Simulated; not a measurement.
# Ru2Si2La, a composed functional: a self-consistent calculation at fixed positions

Program: an electronic-structure code (development build), plane waves with its own PAW datasets. The cell is a known structure type with other elements put in, then strained and with its atoms displaced. It was generated, and needn't be a real material.

## Input

Lengths are in Å, energies in eV and positions fractional. Keys for the starting density, mixing and convergence are left out.

```yaml
crystal:
  lattice:
    - [-0.192268, 4.190993, 0.029961]
    - [4.083224, -0.192268, -0.086166]
    - [2.048694, 1.963473, -4.998091]
  atoms:
    - { symbol: Ru, position: [0.769448, 0.269675, 0.448002] }
    - { symbol: Ru, position: [0.276269, 0.766199, 0.48262] }
    - { symbol: Si, position: [0.368926, 0.320936, 0.261819] }
    - { symbol: Si, position: [0.596165, 0.592217, 0.754797] }
    - { symbol: La, position: [0.93668, 0.023573, 0.98783] }
kpoints:
  mp_grid: { grid: [3, 3, 2], shift: [0, 0, 0] }
magnetization:
  spin_polarized: false
scf:
  occupations: { method: fermi_dirac }
hamiltonian:
  pseudopotentials: { kind: paw }
  xc:
    exchange: hjs_pbesol
    correlation: pbesol
    exx: { coeff: 0.3, omega: 0.23 }
basis:
  ecutwfc: 420
```

## Result

The hybrid ran on the mesh above. Its free energy and density were then corrected to a 5×5×4 mesh, by adding the change that a PBEsol run showed between the two meshes.

- Free energy: -19130.6310 eV per cell, -3826.1262 eV per atom (its zero depends on the PAW datasets)
- Valence electrons: 51
- k-points at the start of the run: 10
- Spin: not polarised

Electrons near each atom are the smooth valence density's integral over a sphere (radii in Å: Ru 1.40, Si 1.40, La 1.40). The spheres may overlap, only waves up to 11 Å⁻¹ are summed, and the values aren't ionic charges.

| Atom | Electrons |
|---|---|
| Ru 1 | 15.52 |
| Ru 2 | 15.62 |
| Si 3 | 4.49 |
| Si 4 | 3.70 |
| La 5 | 8.28 |

Long-wave Fourier components of the smooth valence density, as its integral over the cell times exp(-iG·r), in electrons:

| h k l | d, Å | Re | Im |
|---|---|---|---|
| 0 0 1 | 4.966 | -18.6 | -5.18 |
| 1 0 0 | 3.866 | 1.99 | 2.00 |
| 1 0 1 | 3.835 | 5.78 | 2.73 |
| 0 1 1 | 3.819 | 0.70 | -1.26 |
| 0 1 0 | 3.711 | 2.97 | -1.42 |
| 1 -1 0 | 3.059 | -14.0 | 2.33 |
| 1 1 1 | 2.788 | -13.0 | 2.43 |
| 1 -1 -1 | 2.651 | 19.5 | -2.80 |
| 0 1 2 | 2.621 | 7.27 | 1.32 |
| 1 0 -1 | 2.609 | 2.43 | 1.60 |
| 1 0 2 | 2.580 | -0.24 | 0.40 |
| 1 -1 1 | 2.560 | 18.0 | 4.76 |
| 0 1 -1 | 2.518 | 5.30 | -0.95 |
| 0 0 2 | 2.483 | 15.3 | 7.01 |

This state isn't known to be the ground state.
